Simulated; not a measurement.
# HB2, r2SCAN: a self-consistent calculation at fixed positions

Program: an electronic-structure code (development build), plane waves with its own PAW datasets. The cell is a crystal's, with a point defect. It was generated, and needn't be a real material.

## Input

Lengths are in Å, energies in eV and positions fractional. Keys for the starting density, mixing and convergence are left out.

```yaml
crystal:
  lattice:
    - [2.554835, -0.01222, 0.006367]
    - [-1.288, 2.219847, -0.007834]
    - [0.00643, -0.005423, 2.591947]
  atoms:
    - { symbol: H, position: [0.019184, 0.978138, 0.043558] }
    - { symbol: B, position: [0.376127, 0.682179, 0.502377] }
    - { symbol: B, position: [0.743741, 0.366877, 0.502133] }
kpoints:
  mp_grid: { grid: [8, 8, 7], shift: [0.5, 0.5, 0.0] }
magnetization:
  spin_polarized: false
scf:
  occupations: { method: fermi_dirac, width: 0.1295 }
  lower_state_search: "off"
hamiltonian:
  pseudopotentials: { kind: paw }
  xc: r2scan
basis:
  ecutwfc: 500
```

## Result

- Free energy: -323.4913 eV per cell, -107.8304 eV per atom (its zero depends on the PAW datasets)
- Energy extrapolated to zero smearing: -323.4756 eV per cell
- Valence electrons: 7
- k-points at the start of the run: 224
- Spin: not polarised

Electrons near each atom are the smooth valence density's integral over a sphere (radii in Å: H 0.66, B 1.15). The spheres may overlap, only waves up to 11 Å⁻¹ are summed, and the values aren't ionic charges.

| Atom | Electrons |
|---|---|
| H 1 | 0.53 |
| B 2 | 4.09 |
| B 3 | 4.09 |

Long-wave Fourier components of the smooth valence density, as its integral over the cell times exp(-iG·r), in electrons:

| h k l | d, Å | Re | Im |
|---|---|---|---|
| 0 0 1 | 2.592 | -2.04 | -0.10 |
| 1 -1 0 | 2.222 | -0.46 | 0.09 |
| 0 1 0 | 2.214 | -0.47 | 0.20 |
| 1 0 0 | 2.204 | -0.11 | 0.16 |
| 1 -1 1 | 1.692 | 0.57 | -0.22 |
| 0 1 -1 | 1.687 | 0.58 | 0.07 |
| 1 -1 -1 | 1.682 | 0.59 | -0.07 |
| 1 0 1 | 1.681 | 0.42 | -0.16 |
| 0 1 1 | 1.680 | 0.60 | -0.08 |
| 1 0 -1 | 1.677 | 0.43 | -0.02 |
| 0 0 2 | 1.296 | 0.41 | -0.08 |
| 1 -2 0 | 1.283 | -0.10 | -0.04 |
| 2 -1 0 | 1.277 | -0.16 | 0.14 |
| 1 1 0 | 1.273 | -0.16 | 0.17 |

This state isn't known to be the ground state.
